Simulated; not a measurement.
# PtRb2Br6Cl, r2SCAN: a self-consistent calculation at fixed positions

Program: an electronic-structure code (development build), plane waves with its own PAW datasets. The cell is a crystal's, with a point defect. It was generated, and needn't be a real material.

## Input

Lengths are in Å, energies in eV and positions fractional. Keys for the starting density, mixing and convergence are left out.

```yaml
crystal:
  lattice:
    - [-0.124576, 5.236629, 5.592313]
    - [5.188722, -0.069963, 5.5377]
    - [5.159253, 5.152547, -0.040494]
  atoms:
    - { symbol: Pt, position: [0.023393, 0.050451, 0.948965] }
    - { symbol: Rb, position: [0.231096, 0.260335, 0.217953] }
    - { symbol: Rb, position: [0.719424, 0.789521, 0.780402] }
    - { symbol: Br, position: [0.772961, 0.23816, 0.25096] }
    - { symbol: Br, position: [0.212119, 0.768657, 0.26295] }
    - { symbol: Br, position: [0.208631, 0.789408, 0.723343] }
    - { symbol: Br, position: [0.798421, 0.238034, 0.723505] }
    - { symbol: Br, position: [0.27743, 0.236556, 0.755012] }
    - { symbol: Br, position: [0.801214, 0.702614, 0.280889] }
    - { symbol: Cl, position: [0.575554, 0.482029, 0.482932] }
kpoints:
  mp_grid: { grid: [3, 3, 3], shift: [0.5, 0.5, 0.0] }
magnetization:
  spin_polarized: false
scf:
  occupations: { method: fermi_dirac, width: 0.0135 }
  lower_state_search: "off"
hamiltonian:
  pseudopotentials: { kind: paw }
  xc: r2scan
total_charge: 2
basis:
  ecutwfc: 500
```

## Result

- Free energy: -36947.7185 eV per cell, -3694.7718 eV per atom (its zero depends on the PAW datasets)
- Energy extrapolated to zero smearing: -36947.7162 eV per cell
- Valence electrons: 83
- k-points at the start of the run: 14
- Spin: not polarised

Electrons near each atom are the smooth valence density's integral over a sphere (radii in Å: Pt 1.40, Rb 1.40, Br 1.40, Cl 1.28). The spheres may overlap, only waves up to 11 Å⁻¹ are summed, and the values aren't ionic charges.

| Atom | Electrons |
|---|---|
| Pt 1 | 16.76 |
| Rb 2 | 7.43 |
| Rb 3 | 7.42 |
| Br 4 | 5.94 |
| Br 5 | 5.86 |
| Br 6 | 5.90 |
| Br 7 | 6.10 |
| Br 8 | 5.97 |
| Br 9 | 5.84 |
| Cl 10 | 6.03 |

Long-wave Fourier components of the smooth valence density, as its integral over the cell times exp(-iG·r), in electrons:

| h k l | d, Å | Re | Im |
|---|---|---|---|
| 1 0 0 | 6.273 | 16.0 | -0.02 |
| 0 1 0 | 6.191 | 12.1 | -6.11 |
| 0 0 1 | 6.136 | 8.60 | 4.26 |
| 1 1 1 | 6.076 | 6.02 | -1.01 |
| 1 1 0 | 5.585 | 15.6 | -9.04 |
| 0 1 1 | 5.234 | 17.5 | 4.24 |
| 1 0 1 | 5.228 | 15.8 | -3.78 |
| 1 0 -1 | 3.853 | 16.9 | -6.00 |
| 2 1 1 | 3.821 | 18.4 | -0.58 |
| 0 1 -1 | 3.812 | 17.3 | -12.5 |
| 1 2 1 | 3.786 | 17.6 | -8.02 |
| 1 -1 0 | 3.754 | 18.4 | -1.16 |
| 1 1 2 | 3.646 | 17.9 | -1.58 |
| 2 1 0 | 3.354 | 11.1 | -4.05 |

This state isn't known to be the ground state.
